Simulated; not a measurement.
# F6KAgCs2, PBE: a self-consistent calculation at fixed positions

Program: an electronic-structure code (development build), plane waves with its own PAW datasets. The cell is a slab in vacuum. It was generated, and needn't be a real material.

## Input

Lengths are in Å, energies in eV and positions fractional. Keys for the starting density, mixing and convergence are left out.

```yaml
crystal:
  lattice:
    - [6.293601, 0.0, 0.0]
    - [3.05074, 5.490248, 0.0]
    - [0.0, 0.0, 15.78023]
  atoms:
    - { symbol: F, position: [0.791726, 0.255622, 0.034885] }
    - { symbol: F, position: [0.26033, 0.82435, 0.038235] }
    - { symbol: F, position: [0.461044, 0.963901, 0.217043] }
    - { symbol: F, position: [0.015334, 0.414447, 0.226613] }
    - { symbol: F, position: [0.436374, 0.466068, 0.211546] }
    - { symbol: F, position: [0.810216, 0.789234, 0.040805] }
    - { symbol: K, position: [0.672271, 0.596684, 0.118278] }
    - { symbol: Ag, position: [0.296602, 0.27917, 0.282553] }
    - { symbol: Cs, position: [0.270295, 0.303312, 0.043934] }
    - { symbol: Cs, position: [0.017144, 0.942737, 0.204766] }
kpoints:
  mp_grid: { grid: [3, 4, 1], shift: [0.5, 0.5, 0.0] }
magnetization:
  spin_polarized: false
scf:
  occupations: { method: fermi_dirac, width: 0.1254 }
  lower_state_search: "off"
hamiltonian:
  pseudopotentials: { kind: paw }
  xc: pbe
basis:
  ecutwfc: 420
```

## Result

- Free energy: -25319.1491 eV per cell, -2531.9149 eV per atom (its zero depends on the PAW datasets)
- Energy extrapolated to zero smearing: -25318.8477 eV per cell
- Valence electrons: 88
- k-points at the start of the run: 6
- Spin: not polarised

Electrons near each atom are the smooth valence density's integral over a sphere (radii in Å: F 0.96, K 1.40, Ag 1.40, Cs 1.40). The spheres may overlap, only waves up to 11 Å⁻¹ are summed, and the values aren't ionic charges.

| Atom | Electrons |
|---|---|
| F 1 | 6.54 |
| F 2 | 6.53 |
| F 3 | 6.67 |
| F 4 | 6.78 |
| F 5 | 6.66 |
| F 6 | 6.56 |
| K 7 | 8.04 |
| Ag 8 | 18.47 |
| Cs 9 | 6.69 |
| Cs 10 | 6.70 |

Long-wave Fourier components of the smooth valence density, as the integral over the cell of the density times exp(-iG·r), in electrons:

| h k l | d, Å | Re | Im |
|---|---|---|---|
| 0 0 1 | 15.780 | 38.0 | -60.0 |
| 0 0 2 | 7.890 | -16.0 | -26.4 |
| 1 0 0 | 5.501 | -5.02 | -14.9 |
| 0 1 0 | 5.490 | -6.49 | -13.1 |
| 1 1 0 | 5.419 | -14.6 | 1.06 |
| 0 0 3 | 5.260 | 8.43 | 10.6 |
| 1 0 1 | 5.195 | -15.2 | 12.9 |
| 1 0 -1 | 5.195 | 17.7 | 0.46 |
| 0 1 1 | 5.185 | -14.7 | 12.9 |
| 0 1 -1 | 5.185 | 13.1 | -0.17 |
| 1 1 1 | 5.125 | 6.87 | 10.3 |
| 1 1 -1 | 5.125 | 2.26 | -20.7 |
| 1 0 2 | 4.513 | 16.2 | 20.1 |
| 1 0 -2 | 4.513 | -2.39 | 18.8 |

This state isn't known to be the ground state.
